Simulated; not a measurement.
# KPt2S2, a composed functional: a self-consistent calculation at fixed positions

Program: an electronic-structure code (development build), plane waves with its own PAW datasets. The cell is a known structure type with other elements put in, at an estimated volume. It was generated, and needn't be a real material.

## Input

Lengths are in Å, energies in eV and positions fractional. Keys for the starting density, mixing and convergence are left out.

```yaml
crystal:
  lattice:
    - [-2.766201, 2.7799, 0.0]
    - [2.766201, 0.0, 6.674793]
    - [2.766201, 2.7799, 0.0]
  atoms:
    - { symbol: K, position: [0.5, 0.0, 0.5] }
    - { symbol: Pt, position: [0.25, 0.5, 0.25] }
    - { symbol: Pt, position: [0.75, 0.5, 0.75] }
    - { symbol: S, position: [0.1428, 0.2856, 0.8572] }
    - { symbol: S, position: [0.8572, 0.7144, 0.1428] }
kpoints:
  mp_grid: { grid: [3, 2, 3], shift: [0, 0, 0] }
magnetization:
  spin_polarized: false
scf:
  occupations: { method: fermi_dirac }
hamiltonian:
  pseudopotentials: { kind: paw }
  xc: { preset: r2scan0, exx: 0.224 }
basis:
  ecutwfc: 500
```

## Result

The hybrid ran on the mesh above. Its free energy and density were then corrected to a 5×3×5 mesh, by adding the change that an r2SCAN run showed between the two meshes.

- Free energy: -28421.5120 eV per cell, -5684.3024 eV per atom (its zero depends on the PAW datasets)
- Valence electrons: 57
- k-points at the start of the run: 8
- Spin: not polarised

Electrons near each atom are the smooth valence density's integral over a sphere (radii in Å: K 1.40, Pt 1.40, S 1.32). The spheres may overlap, only waves up to 11 Å⁻¹ are summed, and the values aren't ionic charges.

| Atom | Electrons |
|---|---|
| K 1 | 7.83 |
| Pt 2 | 17.22 |
| Pt 3 | 17.22 |
| S 4 | 5.50 |
| S 5 | 5.50 |

Long-wave Fourier components of the smooth valence density, as its integral over the cell times exp(-iG·r), in electrons:

| h k l | d, Å | Re | Im |
|---|---|---|---|
| 0 1 0 | 6.675 | -26.8 | 0.00 |
| 0 0 1 | 3.763 | -1.55 | 0.00 |
| 0 1 1 | 3.763 | -1.54 | 0.00 |
| 1 0 0 | 3.763 | -1.55 | 0.00 |
| 1 -1 0 | 3.763 | -1.54 | 0.00 |
| 0 2 0 | 3.337 | 23.7 | 0.00 |
| 0 1 -1 | 2.942 | -9.29 | 0.00 |
| 0 2 1 | 2.942 | -9.26 | 0.00 |
| 1 1 0 | 2.942 | -9.29 | 0.00 |
| 1 -2 0 | 2.942 | -9.26 | 0.00 |
| 1 0 1 | 2.780 | -11.1 | 0.00 |
| 1 -1 -1 | 2.766 | -11.0 | 0.00 |
| 1 1 1 | 2.566 | 22.0 | 0.00 |
| 1 -1 1 | 2.566 | 22.0 | 0.00 |

This state isn't known to be the ground state.
